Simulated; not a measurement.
# Zr4Cu2, PBE: a self-consistent calculation at fixed positions

Program: an electronic-structure code (development build), plane waves with its own PAW datasets. The cell is a crystal's, with a point defect. It was generated, and needn't be a real material.

## Input

Lengths are in Å, energies in eV and positions fractional. Keys for the starting density, mixing and convergence are left out.

```yaml
crystal:
  lattice:
    - [0.002756, 0.000486, 3.562565]
    - [5.694607, -4.038531, 1.785128]
    - [3.633036, 4.040467, -1.777927]
  atoms:
    - { symbol: Zr, position: [0.268594, 0.864584, 0.342352] }
    - { symbol: Zr, position: [0.702249, 0.171418, 0.6199] }
    - { symbol: Zr, position: [0.260162, 0.557933, 0.837942] }
    - { symbol: Cu, position: [0.917806, 0.416436, 0.218079] }
    - { symbol: Zr, position: [0.47652, 0.883416, 0.855931] }
    - { symbol: Cu, position: [0.440586, 0.15709, 0.081886] }
kpoints:
  mp_grid: { grid: [6, 3, 4], shift: [0.0, 0.5, 0.0] }
magnetization:
  spin_polarized: false
scf:
  occupations: { method: fermi_dirac }
  lower_state_search: "off"
hamiltonian:
  pseudopotentials: { kind: paw }
  xc: pbe
basis:
  ecutwfc: 420
```

## Result

- Free energy: -29983.1477 eV per cell, -4997.1913 eV per atom (its zero depends on the PAW datasets)
- Energy extrapolated to zero smearing: -29983.0184 eV per cell
- Valence electrons: 86
- k-points at the start of the run: 38
- Spin: not polarised

Electrons near each atom are the smooth valence density's integral over a sphere (radii in Å: Zr 1.40, Cu 1.40). The spheres may overlap, only waves up to 11 Å⁻¹ are summed, and the values aren't ionic charges.

| Atom | Electrons |
|---|---|
| Zr 1 | 9.92 |
| Zr 2 | 9.96 |
| Zr 3 | 10.02 |
| Cu 4 | 18.31 |
| Zr 5 | 10.46 |
| Cu 6 | 18.66 |

Long-wave Fourier components of the smooth valence density, as its integral over the cell times exp(-iG·r), in electrons:

| h k l | d, Å | Re | Im |
|---|---|---|---|
| 0 1 0 | 6.934 | 4.14 | -14.7 |
| 0 0 1 | 5.399 | 17.4 | -11.5 |
| 0 1 1 | 4.520 | -12.9 | -0.68 |
| 0 1 -1 | 4.040 | 10.8 | -12.9 |
| 0 2 0 | 3.467 | 2.93 | 2.56 |
| 1 1 0 | 3.316 | -12.7 | -3.82 |
| 1 0 -1 | 3.313 | -13.4 | 3.85 |
| 1 0 0 | 3.260 | -10.5 | -5.68 |
| 1 1 -1 | 3.259 | -2.43 | -7.79 |
| 0 2 1 | 3.083 | 15.0 | -8.90 |
| 1 2 0 | 2.780 | 7.34 | 17.6 |
| 1 -1 -1 | 2.776 | 13.7 | -16.9 |
| 0 2 -1 | 2.775 | -10.4 | -5.23 |
| 0 0 2 | 2.699 | -10.8 | -8.07 |

This state isn't known to be the ground state.
